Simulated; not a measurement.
# H8Ru2Mg3, LDA: a self-consistent calculation at fixed positions

Program: an electronic-structure code (development build), plane waves with its own PAW datasets. The cell is a crystal's, with a point defect. It was generated, and needn't be a real material.

## Input

Lengths are in Å, energies in eV and positions fractional. Keys for the starting density, mixing and convergence are left out.

```yaml
crystal:
  lattice:
    - [3.463219, 4.299813, 0.03191]
    - [3.489589, -4.321776, -0.018012]
    - [-0.00957, -0.02863, -4.849912]
  atoms:
    - { symbol: H, position: [0.255322, 0.713449, 0.512667] }
    - { symbol: H, position: [0.756195, 0.291338, 0.024326] }
    - { symbol: H, position: [0.696989, 0.323174, 0.532191] }
    - { symbol: H, position: [0.31928, 0.715142, 0.959016] }
    - { symbol: Ru, position: [0.129412, 0.854188, 0.791893] }
    - { symbol: Ru, position: [0.900913, 0.119432, 0.244534] }
    - { symbol: H, position: [0.883667, 0.630764, 0.761599] }
    - { symbol: H, position: [0.122009, 0.331535, 0.24302] }
    - { symbol: H, position: [0.616688, 0.885937, 0.239319] }
    - { symbol: H, position: [0.347151, 0.101166, 0.810299] }
    - { symbol: Mg, position: [0.654903, 0.946937, 0.760397] }
    - { symbol: Mg, position: [0.320504, 0.094886, 0.263033] }
    - { symbol: Mg, position: [0.911383, 0.640942, 0.229017] }
kpoints:
  mp_grid: { grid: [4, 4, 4], shift: [0.5, 0.0, 0.5] }
magnetization:
  spin_polarized: false
scf:
  occupations: { method: fermi_dirac }
  lower_state_search: "off"
hamiltonian:
  pseudopotentials: { kind: paw }
  xc: lda
basis:
  ecutwfc: 420
```

## Result

- Free energy: -17345.5486 eV per cell, -1334.2730 eV per atom (its zero depends on the PAW datasets)
- Energy extrapolated to zero smearing: -17345.4705 eV per cell
- Valence electrons: 70
- k-points at the start of the run: 32
- Spin: not polarised

Electrons near each atom are the smooth valence density's integral over a sphere (radii in Å: H 0.66, Ru 1.40, Mg 1.40). The spheres may overlap, only waves up to 11 Å⁻¹ are summed, and the values aren't ionic charges.

| Atom | Electrons |
|---|---|
| H 1 | 0.61 |
| H 2 | 0.63 |
| H 3 | 0.53 |
| H 4 | 0.66 |
| Ru 5 | 15.54 |
| Ru 6 | 15.45 |
| H 7 | 0.68 |
| H 8 | 0.80 |
| H 9 | 0.64 |
| H 10 | 0.71 |
| Mg 11 | 8.98 |
| Mg 12 | 9.20 |
| Mg 13 | 9.01 |

Long-wave Fourier components of the smooth valence density, as its integral over the cell times exp(-iG·r), in electrons:

| h k l | d, Å | Re | Im |
|---|---|---|---|
| 0 1 0 | 5.429 | 27.5 | 6.18 |
| 1 0 0 | 5.396 | 18.8 | 1.72 |
| 0 0 1 | 4.850 | 5.33 | -8.41 |
| 1 -1 0 | 4.311 | -4.22 | -8.34 |
| 1 0 -1 | 3.626 | -2.43 | 8.72 |
| 0 1 1 | 3.624 | -15.8 | 6.86 |
| 0 1 -1 | 3.609 | 19.4 | -0.54 |
| 1 0 1 | 3.588 | 8.56 | -9.55 |
| 1 1 0 | 3.476 | 1.77 | 2.17 |
| 1 -1 -1 | 3.241 | -1.93 | 4.18 |
| 1 -1 1 | 3.203 | 0.42 | -7.86 |
| 1 1 -1 | 2.831 | 9.04 | -6.14 |
| 1 1 1 | 2.820 | -6.00 | 7.41 |
| 0 2 0 | 2.714 | 2.74 | -8.68 |

This state isn't known to be the ground state.
